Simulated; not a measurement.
# Ag, a composed functional: a self-consistent calculation at fixed positions

Program: an electronic-structure code (development build), plane waves with its own PAW datasets. The system is an isolated atom, molecule or cluster in a periodic box.

## Input

Lengths are in Å, energies in eV and positions fractional. Keys for the starting density, mixing and convergence are left out.

```yaml
crystal:
  lattice:
    - [8.741232, 0.0, 0.0]
    - [0.0, 8.741232, 0.0]
    - [0.0, 0.0, 8.741232]
  atoms:
    - { symbol: Ag, position: [0.5, 0.5, 0.5], spin: 1.0 }
kpoints:
  mp_grid: { grid: [1, 1, 1], shift: [0, 0, 0] }
magnetization:
  spin_polarized: true
scf:
  occupations: { method: fermi_dirac }
hamiltonian:
  pseudopotentials: { kind: paw }
  xc:
    exchange: pbe
    correlation: pbe
    exx: { coeff: 0.179, omega: 0.234 }
basis:
  ecutwfc: 420
```

## Result

- Free energy: -7590.4698 eV per cell, -7590.4698 eV per atom (its zero depends on the PAW datasets)
- Valence electrons: 19
- k-points at the start of the run: 1
- Spin: collinear
- Total spin moment of the cell: about 1.0 μB

Electrons near each atom are the smooth valence density's integral over a sphere (radii in Å: Ag 1.40). The spheres may overlap, only waves up to 11 Å⁻¹ are summed, and the values aren't ionic charges. The spin moments are the program's own, from other spheres that don't overlap.

| Atom | Electrons | Spin moment, μB |
|---|---|---|
| Ag 1 | 17.81 | 0.99 |

Long-wave Fourier components of the smooth valence density, as its integral over the cell times exp(-iG·r), in electrons:

| h k l | d, Å | Re | Im |
|---|---|---|---|
| 0 0 1 | 8.741 | -18.0 | 0.00 |
| 0 1 0 | 8.741 | -18.0 | 0.00 |
| 1 0 0 | 8.741 | -18.0 | 0.00 |
| 0 1 1 | 6.181 | 17.1 | 0.00 |
| 0 1 -1 | 6.181 | 17.1 | 0.00 |
| 1 0 1 | 6.181 | 17.1 | 0.00 |
| 1 0 -1 | 6.181 | 17.1 | 0.00 |
| 1 1 0 | 6.181 | 17.1 | 0.00 |
| 1 -1 0 | 6.181 | 17.1 | 0.00 |
| 1 1 1 | 5.047 | -16.2 | 0.00 |
| 1 1 -1 | 5.047 | -16.2 | 0.00 |
| 1 -1 1 | 5.047 | -16.2 | 0.00 |
| 1 -1 -1 | 5.047 | -16.2 | 0.00 |
| 0 0 2 | 4.371 | 15.5 | 0.00 |

This state isn't known to be the ground state.
